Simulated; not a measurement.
# Rb2KF6V, a composed functional: a self-consistent calculation at fixed positions

Program: an electronic-structure code (development build), plane waves with its own PAW datasets. The cell is strained, with displaced atoms. It was generated, and needn't be a real material.

## Input

Lengths are in Å, energies in eV and positions fractional. Keys for the starting density, mixing and convergence are left out.

```yaml
crystal:
  lattice:
    - [-0.027705, 4.454528, 4.553054]
    - [4.50391, -0.162122, 4.68747]
    - [4.227961, 4.312996, 0.113827]
  atoms:
    - { symbol: Rb, position: [0.24457, 0.243398, 0.248251] }
    - { symbol: Rb, position: [0.755025, 0.736108, 0.76436] }
    - { symbol: K, position: [0.517528, 0.50159, 0.488627] }
    - { symbol: F, position: [0.774853, 0.215707, 0.21151] }
    - { symbol: F, position: [0.237553, 0.773708, 0.218035] }
    - { symbol: F, position: [0.221227, 0.766819, 0.794996] }
    - { symbol: F, position: [0.780591, 0.22739, 0.76957] }
    - { symbol: F, position: [0.219366, 0.212086, 0.794497] }
    - { symbol: F, position: [0.785691, 0.784097, 0.226599] }
    - { symbol: V, position: [0.990779, 0.005653, 0.001972] }
kpoints:
  mp_grid: { grid: [4, 4, 4], shift: [0.0, 0.5, 0.0] }
magnetization:
  spin_polarized: false
scf:
  occupations: { method: fermi_dirac }
  lower_state_search: "off"
hamiltonian:
  pseudopotentials: { kind: paw }
  xc: { exchange: r2scan, correlation: pbe }
basis:
  ecutwfc: 500
```

## Result

- Free energy: -15885.8612 eV per cell, -1588.5861 eV per atom (its zero depends on the PAW datasets)
- Energy extrapolated to zero smearing: -15885.6870 eV per cell
- Valence electrons: 82
- k-points at the start of the run: 32
- Spin: not polarised

Electrons near each atom are the smooth valence density's integral over a sphere (radii in Å: Rb 1.40, K 1.40, F 0.96, V 1.40). The spheres may overlap, only waves up to 11 Å⁻¹ are summed, and the values aren't ionic charges.

| Atom | Electrons |
|---|---|
| Rb 1 | 7.46 |
| Rb 2 | 7.46 |
| K 3 | 7.93 |
| F 4 | 6.79 |
| F 5 | 6.74 |
| F 6 | 6.76 |
| F 7 | 6.76 |
| F 8 | 6.75 |
| F 9 | 6.76 |
| V 10 | 12.82 |

Long-wave Fourier components of the smooth valence density, as its integral over the cell times exp(-iG·r), in electrons:

| h k l | d, Å | Re | Im |
|---|---|---|---|
| 0 1 0 | 5.381 | 10.3 | -0.13 |
| 1 0 0 | 5.171 | 10.7 | 1.20 |
| 1 1 1 | 5.121 | 10.9 | 0.33 |
| 0 0 1 | 4.949 | 12.4 | -0.80 |
| 1 1 0 | 4.558 | 18.7 | -1.25 |
| 1 0 1 | 4.457 | 17.9 | -0.28 |
| 0 1 1 | 4.367 | 18.6 | -1.01 |
| 1 2 1 | 3.244 | 13.8 | -0.47 |
| 1 -1 0 | 3.232 | 12.6 | 0.42 |
| 0 1 -1 | 3.189 | 12.8 | 0.81 |
| 2 1 1 | 3.184 | 12.7 | 2.42 |
| 1 0 -1 | 3.070 | 12.7 | -1.94 |
| 1 1 2 | 3.018 | 12.4 | -1.98 |
| 1 2 0 | 2.796 | -0.13 | 0.57 |

This state isn't known to be the ground state.
